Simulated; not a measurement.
# B2Os3Lu, HSE06: a self-consistent calculation at fixed positions

Program: an electronic-structure code (development build), plane waves with its own PAW datasets. The cell is strained, with displaced atoms. It was generated, and needn't be a real material.

## Input

Lengths are in Å, energies in eV and positions fractional. Keys for the starting density, mixing and convergence are left out.

```yaml
crystal:
  lattice:
    - [5.659095, -0.008471, -0.083312]
    - [-2.836883, 4.730633, 0.109117]
    - [-0.046795, 0.043754, 3.092126]
  atoms:
    - { symbol: B, position: [0.3616, 0.657734, 0.079647] }
    - { symbol: B, position: [0.670245, 0.365121, 0.057524] }
    - { symbol: Os, position: [0.477662, 0.039339, 0.534484] }
    - { symbol: Os, position: [0.482877, 0.490845, 0.46746] }
    - { symbol: Os, position: [0.98882, 0.477669, 0.595074] }
    - { symbol: Lu, position: [0.949468, 0.880813, 0.958125] }
kpoints:
  mp_grid: { grid: [2, 2, 4], shift: [0, 0, 0] }
magnetization:
  spin_polarized: false
scf:
  occupations: { method: fermi_dirac }
hamiltonian:
  pseudopotentials: { kind: paw }
  xc: hse06
basis:
  ecutwfc: 420
```

## Result

The hybrid ran on the mesh above. Its free energy and density were then corrected to a 4×4×6 mesh, by adding the change that a PBE run showed between the two meshes.

- Free energy: -49201.5712 eV per cell, -8200.2619 eV per atom (its zero depends on the PAW datasets)
- Valence electrons: 79
- k-points at the start of the run: 12
- Spin: not polarised

Electrons near each atom are the smooth valence density's integral over a sphere (radii in Å: B 1.15, Os 1.40, Lu 1.40). The spheres may overlap, only waves up to 11 Å⁻¹ are summed, and the values aren't ionic charges.

| Atom | Electrons |
|---|---|
| B 1 | 3.40 |
| B 2 | 3.49 |
| Os 3 | 15.12 |
| Os 4 | 15.59 |
| Os 5 | 15.12 |
| Lu 6 | 23.12 |

Long-wave Fourier components of the smooth valence density, as its integral over the cell times exp(-iG·r), in electrons:

| h k l | d, Å | Re | Im |
|---|---|---|---|
| 1 -1 0 | 4.859 | 6.05 | -12.2 |
| 1 0 0 | 4.849 | 5.05 | 4.64 |
| 0 1 0 | 4.725 | -0.10 | 8.97 |
| 0 0 1 | 3.090 | -6.50 | 8.64 |
| 2 -1 0 | 2.829 | 9.05 | 0.64 |
| 1 -2 0 | 2.755 | 1.40 | -21.7 |
| 1 1 0 | 2.749 | 1.84 | 14.4 |
| 1 -1 -1 | 2.656 | 16.8 | -0.77 |
| 0 1 1 | 2.620 | 14.8 | 16.1 |
| 1 0 -1 | 2.619 | 23.6 | -2.49 |
| 1 0 1 | 2.593 | 20.3 | 15.1 |
| 1 -1 1 | 2.561 | 21.0 | -7.73 |
| 0 1 -1 | 2.553 | 17.9 | 10.8 |
| 2 -2 0 | 2.429 | 27.0 | -6.51 |

This state isn't known to be the ground state.
